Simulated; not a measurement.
# S3MoNb2Sn2, PBE with spin-orbit coupling: a self-consistent calculation at fixed positions

Program: an electronic-structure code (development build), plane waves with its own PAW datasets. The cell is a crystal's, with a point defect. It was generated, and needn't be a real material.

## Input

Lengths are in Å, energies in eV and positions fractional. Keys for the starting density, mixing and convergence are left out.

```yaml
crystal:
  lattice:
    - [3.339243, -0.010221, -0.002668]
    - [-1.678473, 2.870129, -0.016182]
    - [-0.01394, -0.105691, 17.718331]
  atoms:
    - { symbol: S, position: [0.015379, 0.020877, 0.158759] }
    - { symbol: S, position: [0.994555, 0.987595, 0.659365] }
    - { symbol: S, position: [0.995303, 0.995242, 0.338598] }
    - { symbol: Mo, position: [0.999348, 0.004557, 0.840013], spin: 2, spin_axis: [-0.00079, -0.00596, 0.99998] }
    - { symbol: Nb, position: [0.358815, 0.672101, 0.24843], spin: 1, spin_axis: [-0.00079, -0.00596, 0.99998] }
    - { symbol: Nb, position: [0.65822, 0.313996, 0.747817], spin: 1, spin_axis: [-0.00079, -0.00596, 0.99998] }
    - { symbol: Sn, position: [0.977124, 0.963339, 0.005764] }
    - { symbol: Sn, position: [0.985381, 0.999156, 0.497542] }
kpoints:
  mp_grid: { grid: [6, 6, 1], shift: [0.0, 0.0, 0.0] }
magnetization:
  noncollinear: true
  spin_orbit: true
scf:
  occupations: { method: fermi_dirac }
hamiltonian:
  pseudopotentials: { kind: paw_fr }
  xc: pbe
basis:
  ecutwfc: 420
```

## Result

- Free energy: -28825.6589 eV per cell, -3603.2074 eV per atom (its zero depends on the PAW datasets)
- Energy extrapolated to zero smearing: -28825.5933 eV per cell
- Valence electrons: 86
- k-points at the start of the run: 36
- Spin: spinor wavefunctions, with every site's spin moment under 0.01 μB

Electrons near each atom are the smooth valence density's integral over a sphere (radii in Å: S 1.32, Mo 1.40, Nb 1.40, Sn 1.40). The spheres may overlap, only waves up to 11 Å⁻¹ are summed, and the values aren't ionic charges.

| Atom | Electrons |
|---|---|
| S 1 | 5.49 |
| S 2 | 5.48 |
| S 3 | 5.47 |
| Mo 4 | 12.79 |
| Nb 5 | 11.48 |
| Nb 6 | 11.80 |
| Sn 7 | 12.13 |
| Sn 8 | 12.08 |

Long-wave Fourier components of the smooth valence density, as its integral over the cell times exp(-iG·r), in electrons:

| h k l | d, Å | Re | Im |
|---|---|---|---|
| 0 0 1 | 17.717 | 4.22 | 5.93 |
| 0 0 2 | 8.859 | -10.5 | 5.61 |
| 0 0 3 | 5.906 | -6.84 | -0.91 |
| 0 0 4 | 4.429 | 25.1 | -5.14 |
| 0 0 5 | 3.543 | 1.40 | -7.69 |
| 0 0 6 | 2.953 | 17.5 | -2.61 |
| 1 -1 0 | 2.893 | 24.2 | 0.76 |
| 1 0 0 | 2.877 | 22.5 | 2.26 |
| 0 1 0 | 2.865 | 24.3 | 1.25 |
| 1 -1 1 | 2.857 | 13.9 | 1.70 |
| 1 -1 -1 | 2.853 | -8.51 | -3.66 |
| 1 0 -1 | 2.844 | 13.1 | -4.23 |
| 1 0 1 | 2.837 | -7.85 | 4.41 |
| 0 1 -1 | 2.833 | -8.91 | -2.85 |

This state isn't known to be the ground state.
